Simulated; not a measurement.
# Pb4Hf2Se6, r2SCAN: a self-consistent calculation at fixed positions

Program: an electronic-structure code (development build), plane waves with its own PAW datasets. The cell is a known structure type with other elements put in, at an estimated volume, with no exact symmetry. It was generated, and needn't be a real material.

## Input

Lengths are in Å, energies in eV and positions fractional. Keys for the starting density, mixing and convergence are left out.

```yaml
crystal:
  lattice:
    - [7.8938593, -0.04014073, -0.13286063]
    - [-0.01910567, 3.86504834, -0.04299996]
    - [-1.50224882, -0.10993004, 10.34451246]
  atoms:
    - { symbol: Pb, position: [0.065976, 0.314573, 0.643079] }
    - { symbol: Pb, position: [0.959041, 0.749412, 0.340976] }
    - { symbol: Pb, position: [0.747265, 0.219024, 0.00053] }
    - { symbol: Pb, position: [0.244188, 0.731791, 0.990652] }
    - { symbol: Hf, position: [0.410114, 0.264223, 0.343372] }
    - { symbol: Hf, position: [0.575454, 0.73652, 0.651898] }
    - { symbol: Se, position: [0.119462, 0.153655, 0.19111] }
    - { symbol: Se, position: [0.882219, 0.749577, 0.832162] }
    - { symbol: Se, position: [0.475908, 0.314212, 0.787377] }
    - { symbol: Se, position: [0.564954, 0.749634, 0.210487] }
    - { symbol: Se, position: [0.685245, 0.285959, 0.507102] }
    - { symbol: Se, position: [0.300739, 0.742343, 0.504124] }
kpoints:
  mp_grid: { grid: [3, 5, 2], shift: [0.5, 0.5, 0.5] }
magnetization:
  spin_polarized: false
scf:
  occupations: { method: fermi_dirac }
  lower_state_search: "off"
hamiltonian:
  pseudopotentials: { kind: paw }
  xc: r2scan
basis:
  ecutwfc: 500
```

## Result

- Free energy: -112026.4433 eV per cell, -9335.5369 eV per atom (its zero depends on the PAW datasets)
- Energy extrapolated to zero smearing: -112026.3249 eV per cell
- Valence electrons: 204
- k-points at the start of the run: 15
- Spin: not polarised

Electrons near each atom are the smooth valence density's integral over a sphere (radii in Å: Pb 1.40, Hf 1.40, Se 1.40). The spheres may overlap, only waves up to 11 Å⁻¹ are summed, and the values aren't ionic charges.

| Atom | Electrons |
|---|---|
| Pb 1 | 11.87 |
| Pb 2 | 11.96 |
| Pb 3 | 11.89 |
| Pb 4 | 11.86 |
| Hf 5 | 23.90 |
| Hf 6 | 24.12 |
| Se 7 | 15.16 |
| Se 8 | 15.06 |
| Se 9 | 15.28 |
| Se 10 | 15.06 |
| Se 11 | 15.31 |
| Se 12 | 15.33 |

Long-wave Fourier components of the smooth valence density, as its integral over the cell times exp(-iG·r), in electrons:

| h k l | d, Å | Re | Im |
|---|---|---|---|
| 0 0 1 | 10.316 | -27.5 | -0.28 |
| 1 0 0 | 7.792 | -35.3 | -0.62 |
| 1 0 -1 | 6.762 | 45.7 | 8.39 |
| 1 0 1 | 5.787 | 0.72 | 1.05 |
| 0 0 2 | 5.158 | -15.4 | 0.33 |
| 1 0 -2 | 4.659 | 3.62 | -3.85 |
| 1 0 2 | 4.015 | 12.2 | 3.46 |
| 2 0 0 | 3.896 | 20.0 | -8.57 |
| 0 1 0 | 3.864 | -7.75 | 4.40 |
| 2 0 -1 | 3.855 | -16.4 | -0.76 |
| 0 1 -1 | 3.646 | 25.0 | 16.3 |
| 0 1 1 | 3.592 | -6.05 | -11.5 |
| 1 -1 0 | 3.480 | 16.9 | -4.87 |
| 2 0 1 | 3.466 | -10.3 | 4.76 |

This state isn't known to be the ground state.
